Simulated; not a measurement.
# P4Ga4, a composed functional: a self-consistent calculation at fixed positions

Program: an electronic-structure code (development build), plane waves with its own PAW datasets. The cell is a known structure type with other elements put in, at an estimated volume. It was generated, and needn't be a real material.

## Input

Lengths are in Å, energies in eV and positions fractional. Keys for the starting density, mixing and convergence are left out.

```yaml
crystal:
  lattice:
    - [10.062692, 0.0, 0.0]
    - [0.0, 3.692004, 0.0]
    - [0.0, 0.0, 3.929913]
  atoms:
    - { symbol: P, position: [0.357, 0.25, 0.016] }
    - { symbol: P, position: [0.143, 0.75, 0.516] }
    - { symbol: P, position: [0.857, 0.25, 0.484] }
    - { symbol: P, position: [0.643, 0.75, 0.984] }
    - { symbol: Ga, position: [0.123, 0.25, 0.091] }
    - { symbol: Ga, position: [0.377, 0.75, 0.591] }
    - { symbol: Ga, position: [0.623, 0.25, 0.409] }
    - { symbol: Ga, position: [0.877, 0.75, 0.909] }
kpoints:
  mp_grid: { grid: [2, 5, 5], shift: [0.5, 0.0, 0.0] }
magnetization:
  spin_polarized: false
scf:
  occupations: { method: fermi_dirac }
  lower_state_search: "off"
hamiltonian:
  pseudopotentials: { kind: paw }
  xc: { exchange: r2scan, correlation: pbesol }
basis:
  ecutwfc: 500
```

## Result

- Free energy: -18226.0222 eV per cell, -2278.2528 eV per atom (its zero depends on the PAW datasets)
- Energy extrapolated to zero smearing: -18225.9545 eV per cell
- Valence electrons: 72
- k-points at the start of the run: 9
- Spin: not polarised

Electrons near each atom are the smooth valence density's integral over a sphere (radii in Å: P 1.39, Ga 1.40). The spheres may overlap, only waves up to 11 Å⁻¹ are summed, and the values aren't ionic charges.

| Atom | Electrons |
|---|---|
| P 1 | 4.49 |
| P 2 | 4.49 |
| P 3 | 4.49 |
| P 4 | 4.49 |
| Ga 5 | 11.99 |
| Ga 6 | 11.99 |
| Ga 7 | 11.99 |
| Ga 8 | 11.99 |

Long-wave Fourier components of the smooth valence density, as its integral over the cell times exp(-iG·r), in electrons:

| h k l | d, Å | Re | Im |
|---|---|---|---|
| 2 0 0 | 5.031 | -2.12 | 0.00 |
| 1 0 1 | 3.661 | 17.6 | 0.00 |
| 1 0 -1 | 3.661 | 17.6 | 0.00 |
| 2 0 1 | 3.097 | -19.3 | 0.00 |
| 2 0 -1 | 3.097 | 19.3 | 0.00 |
| 2 1 0 | 2.977 | -29.2 | 0.00 |
| 2 -1 0 | 2.977 | 29.2 | 0.00 |
| 0 1 1 | 2.691 | -19.0 | 0.00 |
| 0 1 -1 | 2.691 | 19.0 | 0.00 |
| 1 1 1 | 2.599 | -23.3 | 0.00 |
| 1 1 -1 | 2.599 | -23.3 | 0.00 |
| 1 -1 1 | 2.599 | 23.3 | 0.00 |
| 1 -1 -1 | 2.599 | 23.3 | 0.00 |
| 3 0 1 | 2.551 | -14.8 | 0.00 |

This state isn't known to be the ground state.
